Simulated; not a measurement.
# Tb3N5Al2, PBE: a self-consistent calculation at fixed positions

Program: an electronic-structure code (development build), plane waves with its own PAW datasets. The cell is a stack of two films. It was generated, and needn't be a real material.

## Input

Lengths are in Å, energies in eV and positions fractional. Keys for the starting density, mixing and convergence are left out.

```yaml
crystal:
  lattice:
    - [3.327559, 0.065845, 0.016021]
    - [1.720801, 2.922585, -0.030081]
    - [0.069972, -0.192108, 14.67947]
  atoms:
    - { symbol: Tb, position: [0.905159, 0.89556, 0.156806] }
    - { symbol: Tb, position: [0.242368, 0.237382, 0.388438] }
    - { symbol: Tb, position: [0.557227, 0.543607, 0.598644] }
    - { symbol: "N", position: [0.249, 0.213274, 0.058788] }
    - { symbol: "N", position: [0.564793, 0.577276, 0.273054] }
    - { symbol: "N", position: [0.915493, 0.914597, 0.489475] }
    - { symbol: "N", position: [0.27898, 0.800708, 0.740864] }
    - { symbol: "N", position: [0.929261, 0.455808, 0.886294] }
    - { symbol: Al, position: [0.229001, 0.813626, 0.921515] }
    - { symbol: Al, position: [0.919291, 0.466154, 0.77792] }
kpoints:
  mp_grid: { grid: [6, 6, 2], shift: [0.5, 0.0, 0.0] }
magnetization:
  spin_polarized: false
scf:
  occupations: { method: fermi_dirac }
  lower_state_search: "off"
hamiltonian:
  pseudopotentials: { kind: paw }
  xc: pbe
basis:
  ecutwfc: 420
```

## Result

- Free energy: -32818.6602 eV per cell, -3281.8660 eV per atom (its zero depends on the PAW datasets)
- Energy extrapolated to zero smearing: -32817.5991 eV per cell
- Valence electrons: 88
- k-points at the start of the run: 36
- Spin: not polarised

Electrons near each atom are the smooth valence density's integral over a sphere (radii in Å: Tb 1.40, N 1.02, Al 1.40). The spheres may overlap, only waves up to 11 Å⁻¹ are summed, and the values aren't ionic charges.

| Atom | Electrons |
|---|---|
| Tb 1 | 16.94 |
| Tb 2 | 16.96 |
| Tb 3 | 17.11 |
| N 4 | 4.61 |
| N 5 | 4.64 |
| N 6 | 4.77 |
| N 7 | 4.98 |
| N 8 | 5.21 |
| Al 9 | 2.42 |
| Al 10 | 3.91 |

Long-wave Fourier components of the smooth valence density, as its integral over the cell times exp(-iG·r), in electrons:

| h k l | d, Å | Re | Im |
|---|---|---|---|
| 0 0 1 | 14.675 | -13.6 | -11.4 |
| 0 0 2 | 7.338 | 0.56 | -9.53 |
| 0 0 3 | 4.892 | -5.75 | -2.63 |
| 0 0 4 | 3.669 | -24.4 | 2.80 |
| 0 0 5 | 2.935 | 13.9 | 11.0 |
| 1 1 0 | 2.933 | 2.38 | -2.35 |
| 0 1 0 | 2.887 | -2.96 | 1.28 |
| 1 1 -1 | 2.878 | -16.6 | -2.38 |
| 1 1 1 | 2.873 | 8.92 | 17.0 |
| 0 1 -1 | 2.847 | 14.2 | 17.5 |
| 1 0 0 | 2.833 | 2.01 | -3.22 |
| 0 1 1 | 2.819 | 3.22 | -8.93 |
| 1 0 1 | 2.793 | 11.4 | -4.56 |
| 1 0 -1 | 2.771 | 14.7 | 14.3 |

This state isn't known to be the ground state.
